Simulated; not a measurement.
# Sm2Cs2Cd2Se6, r2SCAN: a self-consistent calculation at fixed positions

Program: an electronic-structure code (development build), plane waves with its own PAW datasets. The cell is disordered. It was generated, and needn't be a real material.

## Input

Lengths are in Å, energies in eV and positions fractional. Keys for the starting density, mixing and convergence are left out.

```yaml
crystal:
  lattice:
    - [5.417163, 0.444127, 0.767575]
    - [0.05534, 8.667066, -1.58592]
    - [-1.093468, -0.101253, 8.424548]
  atoms:
    - { symbol: Sm, position: [0.798488, 0.254049, 0.642552] }
    - { symbol: Sm, position: [0.234307, 0.087434, 0.235093] }
    - { symbol: Cs, position: [0.752344, 0.940855, 0.914522] }
    - { symbol: Cs, position: [0.835307, 0.818982, 0.414581] }
    - { symbol: Cd, position: [0.493009, 0.502071, 0.461113] }
    - { symbol: Cd, position: [0.735353, 0.486229, 0.0861] }
    - { symbol: Se, position: [0.352029, 0.720954, 0.16753] }
    - { symbol: Se, position: [0.016184, 0.435593, 0.38926] }
    - { symbol: Se, position: [0.259758, 0.012528, 0.679541] }
    - { symbol: Se, position: [0.501969, 0.584618, 0.824839] }
    - { symbol: Se, position: [0.023999, 0.577039, 0.765234] }
    - { symbol: Se, position: [0.711534, 0.240305, 0.250886] }
kpoints:
  mp_grid: { grid: [4, 2, 2], shift: [0.0, 0.5, 0.0] }
magnetization:
  spin_polarized: false
scf:
  occupations: { method: fermi_dirac, width: 0.0324 }
  lower_state_search: standard
hamiltonian:
  pseudopotentials: { kind: paw }
  xc: r2scan
basis:
  ecutwfc: 500
```

## Result

- Free energy: -77291.4643 eV per cell, -6440.9554 eV per atom (its zero depends on the PAW datasets)
- Energy extrapolated to zero smearing: -77291.4464 eV per cell
- Valence electrons: 186
- k-points at the start of the run: 8
- Spin: not polarised

Electrons near each atom are the smooth valence density's integral over a sphere (radii in Å: Sm 1.40, Cs 1.40, Cd 1.40, Se 1.40). The spheres may overlap, only waves up to 11 Å⁻¹ are summed, and the values aren't ionic charges.

| Atom | Electrons |
|---|---|
| Sm 1 | 13.61 |
| Sm 2 | 13.65 |
| Cs 3 | 6.70 |
| Cs 4 | 6.70 |
| Cd 5 | 18.62 |
| Cd 6 | 18.54 |
| Se 7 | 14.95 |
| Se 8 | 15.04 |
| Se 9 | 14.92 |
| Se 10 | 14.86 |
| Se 11 | 14.87 |
| Se 12 | 15.14 |

Long-wave Fourier components of the smooth valence density, as its integral over the cell times exp(-iG·r), in electrons:

| h k l | d, Å | Re | Im |
|---|---|---|---|
| 0 1 0 | 8.631 | -42.6 | -6.10 |
| 0 0 1 | 8.337 | -12.2 | -12.9 |
| 0 1 -1 | 6.671 | 15.6 | 16.4 |
| 0 1 1 | 5.493 | -11.2 | 21.5 |
| 1 0 0 | 5.478 | -9.53 | 12.1 |
| 1 1 0 | 4.765 | 31.6 | -39.3 |
| 1 0 1 | 4.627 | -3.99 | 16.1 |
| 1 0 -1 | 4.531 | -12.7 | 1.44 |
| 1 -1 0 | 4.497 | -15.3 | -14.5 |
| 0 2 0 | 4.316 | 36.8 | -20.9 |
| 1 1 -1 | 4.300 | 9.76 | -0.17 |
| 0 2 -1 | 4.174 | -17.6 | -33.8 |
| 1 -1 1 | 4.170 | -3.76 | 0.57 |
| 0 0 2 | 4.169 | -33.2 | -6.49 |

This state isn't known to be the ground state.
